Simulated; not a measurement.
# RbHgN2O6, a composed functional: a self-consistent calculation at fixed positions

Program: an electronic-structure code (development build), plane waves with its own PAW datasets. The cell is a crystal's, with a point defect. It was generated, and needn't be a real material.

## Input

Lengths are in Å, energies in eV and positions fractional. Keys for the starting density, mixing and convergence are left out.

```yaml
crystal:
  lattice:
    - [5.459346, 0.0438, 0.038044]
    - [0.0438, 5.377442, 0.014018]
    - [0.038044, 0.014018, 5.406703]
  atoms:
    - { symbol: Rb, position: [0.001466, 0.977637, 0.012763] }
    - { symbol: Hg, position: [0.494941, 0.521761, 0.506051] }
    - { symbol: "N", position: [0.013805, 0.487375, 0.518164] }
    - { symbol: "N", position: [0.492459, 0.487135, 0.995657] }
    - { symbol: O, position: [0.991232, 0.228113, 0.482345] }
    - { symbol: O, position: [0.019953, 0.762371, 0.502879] }
    - { symbol: O, position: [0.501747, 0.001596, 0.237729] }
    - { symbol: O, position: [0.489612, 0.016956, 0.764013] }
    - { symbol: O, position: [0.244905, 0.493428, 0.999725] }
    - { symbol: O, position: [0.74999, 0.486734, 0.017273] }
kpoints:
  mp_grid: { grid: [4, 4, 4], shift: [0.0, 0.0, 0.0] }
magnetization:
  spin_polarized: false
scf:
  occupations: { method: fermi_dirac }
  lower_state_search: "off"
hamiltonian:
  pseudopotentials: { kind: paw }
  xc: { exchange: r2scan, correlation: pbesol }
basis:
  ecutwfc: 500
```

## Result

- Free energy: -21290.8739 eV per cell, -2129.0874 eV per atom (its zero depends on the PAW datasets)
- Energy extrapolated to zero smearing: -21290.7058 eV per cell
- Valence electrons: 75
- k-points at the start of the run: 36
- Spin: not polarised

Electrons near each atom are the smooth valence density's integral over a sphere (radii in Å: Rb 1.40, Hg 1.40, N 1.02, O 0.95). The spheres may overlap, only waves up to 11 Å⁻¹ are summed, and the values aren't ionic charges.

| Atom | Electrons |
|---|---|
| Rb 1 | 7.49 |
| Hg 2 | 18.27 |
| N 3 | 4.88 |
| N 4 | 5.08 |
| O 5 | 5.51 |
| O 6 | 5.45 |
| O 7 | 5.24 |
| O 8 | 5.23 |
| O 9 | 5.63 |
| O 10 | 5.53 |

Long-wave Fourier components of the smooth valence density, as its integral over the cell times exp(-iG·r), in electrons:

| h k l | d, Å | Re | Im |
|---|---|---|---|
| 1 0 0 | 5.458 | -10.3 | -1.84 |
| 0 0 1 | 5.406 | -9.29 | -0.33 |
| 0 1 0 | 5.377 | -16.7 | 1.31 |
| 1 0 1 | 3.868 | 3.65 | -0.21 |
| 1 1 0 | 3.862 | 11.9 | 0.03 |
| 0 1 1 | 3.822 | 9.88 | -3.15 |
| 1 0 -1 | 3.815 | 1.50 | 2.00 |
| 0 1 -1 | 3.803 | 10.1 | -0.78 |
| 1 -1 0 | 3.800 | 9.62 | 1.28 |
| 1 1 1 | 3.163 | -5.72 | 2.01 |
| 1 1 -1 | 3.123 | -3.56 | 2.54 |
| 1 -1 1 | 3.118 | -2.70 | -3.54 |
| 1 -1 -1 | 3.100 | -3.98 | -3.36 |
| 2 0 0 | 2.729 | 28.2 | 0.00 |

This state isn't known to be the ground state.
